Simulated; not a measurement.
# Te2ClTm3, PBE: a self-consistent calculation at fixed positions

Program: an electronic-structure code (development build), plane waves with its own PAW datasets. The system is an isolated atom, molecule or cluster in a periodic box.

## Input

Lengths are in Å, energies in eV and positions fractional. Keys for the starting density, mixing and convergence are left out.

```yaml
crystal:
  lattice:
    - [11.615111, 0.0, 0.0]
    - [0.0, 13.554518, 0.0]
    - [0.0, 0.0, 13.050031]
  atoms:
    - { symbol: Te, position: [0.337216198, 0.444030605, 0.334480267] }
    - { symbol: Cl, position: [0.502229467, 0.50115472, 0.516402717] }
    - { symbol: Tm, position: [0.529943785, 0.28896665, 0.612884074] }
    - { symbol: Te, position: [0.46676207, 0.71103335, 0.424787489] }
    - { symbol: Tm, position: [0.662783802, 0.562090437, 0.699862502] }
    - { symbol: Tm, position: [0.622954535, 0.525941537, 0.300137498] }
kpoints:
  mp_grid: { grid: [1, 1, 1], shift: [0.0, 0.0, 0.0] }
magnetization:
  spin_polarized: false
scf:
  occupations: { method: fermi_dirac }
  lower_state_search: "off"
hamiltonian:
  pseudopotentials: { kind: paw }
  xc: pbe
basis:
  ecutwfc: 420
```

## Result

- Free energy: -53769.8685 eV per cell, -8961.6447 eV per atom (its zero depends on the PAW datasets)
- Energy extrapolated to zero smearing: -53769.1367 eV per cell
- Valence electrons: 108
- k-points at the start of the run: 1
- Spin: not polarised

Electrons near each atom are the smooth valence density's integral over a sphere (radii in Å: Te 1.40, Cl 1.28, Tm 1.40). The spheres may overlap, only waves up to 11 Å⁻¹ are summed, and the values aren't ionic charges.

| Atom | Electrons |
|---|---|
| Te 1 | 13.91 |
| Cl 2 | 6.14 |
| Tm 3 | 20.74 |
| Te 4 | 13.91 |
| Tm 5 | 20.74 |
| Tm 6 | 20.74 |

Long-wave Fourier components of the smooth valence density, as its integral over the cell times exp(-iG·r), in electrons:

| h k l | d, Å | Re | Im |
|---|---|---|---|
| 0 1 0 | 13.555 | -73.2 | 0.38 |
| 0 0 1 | 13.050 | -59.3 | -5.44 |
| 1 0 0 | 11.615 | -79.0 | 21.6 |
| 0 1 1 | 9.401 | 45.3 | 12.6 |
| 0 1 -1 | 9.401 | 22.5 | -9.28 |
| 1 1 0 | 8.820 | 41.3 | -17.7 |
| 1 -1 0 | 8.820 | 55.1 | -21.9 |
| 1 0 1 | 8.676 | 29.2 | -1.15 |
| 1 0 -1 | 8.676 | 66.5 | -7.32 |
| 1 1 1 | 7.307 | -27.1 | -5.64 |
| 1 1 -1 | 7.307 | -22.9 | 9.37 |
| 1 -1 1 | 7.307 | 4.60 | -3.07 |
| 1 -1 -1 | 7.307 | -52.8 | 14.9 |
| 0 2 0 | 6.777 | 20.4 | -8.74 |

This state isn't known to be the ground state.
